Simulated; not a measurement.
# Pb2O7N2F2, PBEsol: a self-consistent calculation at fixed positions

Program: an electronic-structure code (development build), plane waves with its own PAW datasets. The cell is a crystal's, with a point defect. It was generated, and needn't be a real material.

## Input

Lengths are in Å, energies in eV and positions fractional. Keys for the starting density, mixing and convergence are left out.

```yaml
crystal:
  lattice:
    - [-4.968425, 0.016174, -0.009238]
    - [0.008769, -0.089125, 4.84032]
    - [-0.019166, 7.496296, 2.28345]
  atoms:
    - { symbol: Pb, position: [0.00178, 0.112242, 0.759476] }
    - { symbol: O, position: [0.999121, 0.872969, 0.248818] }
    - { symbol: O, position: [0.507149, 0.287673, 0.760586] }
    - { symbol: O, position: [0.506318, 0.048052, 0.235175] }
    - { symbol: O, position: [0.301244, 0.671824, 0.626587] }
    - { symbol: O, position: [0.716349, 0.282796, 0.37812] }
    - { symbol: O, position: [0.708969, 0.684147, 0.625704] }
    - { symbol: O, position: [0.280593, 0.308773, 0.370916] }
    - { symbol: "N", position: [0.501508, 0.546627, 0.677596] }
    - { symbol: "N", position: [0.500085, 0.221781, 0.322124] }
    - { symbol: F, position: [0.749662, 0.761847, 0.000223] }
    - { symbol: F, position: [0.258495, 0.776404, 0.002244] }
    - { symbol: Pb, position: [0.005267, 0.279723, 0.002381] }
kpoints:
  mp_grid: { grid: [4, 4, 3], shift: [0.5, 0.0, 0.5] }
magnetization:
  spin_polarized: false
scf:
  occupations: { method: fermi_dirac }
  lower_state_search: "off"
hamiltonian:
  pseudopotentials: { kind: paw }
  xc: pbesol
total_charge: 1
basis:
  ecutwfc: 420
```

## Result

- Free energy: -29776.3708 eV per cell, -2290.4901 eV per atom (its zero depends on the PAW datasets)
- Energy extrapolated to zero smearing: -29776.1944 eV per cell
- Valence electrons: 93
- k-points at the start of the run: 24
- Spin: not polarised

Electrons near each atom are the smooth valence density's integral over a sphere (radii in Å: Pb 1.40, O 0.95, N 1.02, F 0.96). The spheres may overlap, only waves up to 11 Å⁻¹ are summed, and the values aren't ionic charges.

| Atom | Electrons |
|---|---|
| Pb 1 | 12.03 |
| O 2 | 5.11 |
| O 3 | 5.97 |
| O 4 | 5.90 |
| O 5 | 6.08 |
| O 6 | 5.90 |
| O 7 | 5.95 |
| O 8 | 5.81 |
| N 9 | 7.14 |
| N 10 | 6.90 |
| F 11 | 6.53 |
| F 12 | 6.53 |
| Pb 13 | 11.99 |

Long-wave Fourier components of the smooth valence density, as its integral over the cell times exp(-iG·r), in electrons:

| h k l | d, Å | Re | Im |
|---|---|---|---|
| 0 0 1 | 7.537 | 7.40 | 6.22 |
| 1 0 0 | 4.968 | 2.37 | 0.15 |
| 0 1 0 | 4.656 | 4.28 | -10.0 |
| 0 1 1 | 4.558 | 2.94 | -3.71 |
| 1 0 1 | 4.160 | 15.4 | 3.23 |
| 1 0 -1 | 4.136 | 15.8 | -4.27 |
| 0 0 2 | 3.768 | -6.87 | 0.42 |
| 0 1 -1 | 3.550 | 10.7 | 10.7 |
| 0 1 2 | 3.423 | 10.5 | 16.7 |
| 1 -1 0 | 3.406 | 8.94 | 3.63 |
| 1 1 0 | 3.389 | 8.46 | -2.50 |
| 1 -1 -1 | 3.361 | 7.89 | -4.58 |
| 1 1 1 | 3.357 | 8.38 | 2.13 |
| 1 0 2 | 3.012 | 7.67 | 1.64 |

This state isn't known to be the ground state.
